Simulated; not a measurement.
# NaF5O, a composed functional: a self-consistent calculation at fixed positions

Program: an electronic-structure code (development build), plane waves with its own PAW datasets. The system is an isolated atom, molecule or cluster in a periodic box.

## Input

Lengths are in Å, energies in eV and positions fractional. Keys for the starting density, mixing and convergence are left out.

```yaml
crystal:
  lattice:
    - [12.405189, 0.0, 0.0]
    - [0.0, 12.452079, 0.0]
    - [0.0, 0.0, 13.237844]
  atoms:
    - { symbol: Na, position: [0.501534458, 0.498217691, 0.49702189] }
    - { symbol: F, position: [0.368875881, 0.600192301, 0.504960892] }
    - { symbol: F, position: [0.404273386, 0.367486829, 0.515748765] }
    - { symbol: F, position: [0.631124119, 0.397061528, 0.481070213] }
    - { symbol: F, position: [0.60415196, 0.632513171, 0.467210215] }
    - { symbol: F, position: [0.530256048, 0.511984719, 0.654326271] }
    - { symbol: O, position: [0.479215691, 0.482053249, 0.345673729] }
kpoints:
  mp_grid: { grid: [1, 1, 1], shift: [0.0, 0.0, 0.0] }
magnetization:
  spin_polarized: false
scf:
  occupations: { method: fermi_dirac }
  lower_state_search: "off"
hamiltonian:
  pseudopotentials: { kind: paw }
  xc: { exchange: r2scan, correlation: pbe }
basis:
  ecutwfc: 500
```

## Result

- Free energy: -6081.8274 eV per cell, -868.8325 eV per atom (its zero depends on the PAW datasets)
- Energy extrapolated to zero smearing: -6081.3146 eV per cell
- Valence electrons: 50
- k-points at the start of the run: 1
- Spin: not polarised

Electrons near each atom are the smooth valence density's integral over a sphere (radii in Å: Na 1.40, F 0.96, O 0.95). The spheres may overlap, only waves up to 11 Å⁻¹ are summed, and the values aren't ionic charges.

| Atom | Electrons |
|---|---|
| Na 1 | 9.02 |
| F 2 | 6.39 |
| F 3 | 6.39 |
| F 4 | 6.39 |
| F 5 | 6.38 |
| F 6 | 6.38 |
| O 7 | 5.02 |

Long-wave Fourier components of the smooth valence density, as its integral over the cell times exp(-iG·r), in electrons:

| h k l | d, Å | Re | Im |
|---|---|---|---|
| 0 0 1 | 13.238 | -43.4 | -0.54 |
| 0 1 0 | 12.452 | -41.7 | -0.32 |
| 1 0 0 | 12.405 | -41.8 | 0.94 |
| 0 1 1 | 9.070 | 35.4 | 0.45 |
| 0 1 -1 | 9.070 | 35.5 | 0.18 |
| 1 0 1 | 9.052 | 35.9 | -0.37 |
| 1 0 -1 | 9.052 | 35.2 | -0.79 |
| 1 1 0 | 8.788 | 35.4 | -0.34 |
| 1 -1 0 | 8.788 | 35.6 | -1.23 |
| 1 1 1 | 7.322 | -29.2 | 0.19 |
| 1 1 -1 | 7.322 | -29.9 | -0.13 |
| 1 -1 1 | 7.322 | -29.5 | 0.92 |
| 1 -1 -1 | 7.322 | -29.7 | 0.86 |
| 0 0 2 | 6.619 | 29.6 | 1.75 |

This state isn't known to be the ground state.
